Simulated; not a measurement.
# LaHg2, HSE06: a self-consistent calculation at fixed positions

Program: an electronic-structure code (development build), plane waves with its own PAW datasets. The cell is a known structure type with other elements put in, then strained and with its atoms displaced. It was generated, and needn't be a real material.

## Input

Lengths are in Å, energies in eV and positions fractional. Keys for the starting density, mixing and convergence are left out.

```yaml
crystal:
  lattice:
    - [2.448195, 4.042641, -0.041012]
    - [-2.528234, 4.088851, 0.043769]
    - [-0.066932, 0.001256, 3.932259]
  atoms:
    - { symbol: La, position: [0.915574, 0.036059, 0.938528] }
    - { symbol: Hg, position: [0.391628, 0.314969, 0.506305] }
    - { symbol: Hg, position: [0.766169, 0.61722, 0.605286] }
kpoints:
  mp_grid: { grid: [3, 3, 3], shift: [0, 0, 0] }
magnetization:
  spin_polarized: false
scf:
  occupations: { method: fermi_dirac }
hamiltonian:
  pseudopotentials: { kind: paw }
  xc: hse06
basis:
  ecutwfc: 420
```

## Result

The hybrid ran on the mesh above. Its free energy and density were then corrected to a 4×4×5 mesh, by adding the change that a PBE run showed between the two meshes.

- Free energy: -33887.9602 eV per cell, -11295.9867 eV per atom (its zero depends on the PAW datasets)
- Valence electrons: 51
- k-points at the start of the run: 14
- Spin: not polarised

Electrons near each atom are the smooth valence density's integral over a sphere (radii in Å: La 1.40, Hg 1.40). The spheres may overlap, only waves up to 11 Å⁻¹ are summed, and the values aren't ionic charges.

| Atom | Electrons |
|---|---|
| La 1 | 8.30 |
| Hg 2 | 18.80 |
| Hg 3 | 18.86 |

Long-wave Fourier components of the smooth valence density, as its integral over the cell times exp(-iG·r), in electrons:

| h k l | d, Å | Re | Im |
|---|---|---|---|
| 0 1 0 | 4.279 | -11.7 | -5.29 |
| 1 0 0 | 4.207 | -5.16 | 8.95 |
| 1 1 0 | 4.065 | -9.77 | 6.32 |
| 0 0 1 | 3.930 | -21.5 | 12.1 |
| 0 1 1 | 2.938 | 11.1 | -0.38 |
| 1 0 -1 | 2.914 | 19.3 | -1.80 |
| 0 1 -1 | 2.853 | 19.1 | 8.26 |
| 1 0 1 | 2.832 | 3.48 | 1.34 |
| 1 1 1 | 2.826 | 17.2 | -8.53 |
| 1 1 -1 | 2.825 | 9.21 | 0.03 |
| 1 -1 0 | 2.487 | 17.2 | -11.3 |
| 1 2 0 | 2.399 | 22.3 | -1.18 |
| 2 1 0 | 2.361 | 15.2 | -11.7 |
| 0 2 0 | 2.140 | -3.43 | -3.07 |

This state isn't known to be the ground state.
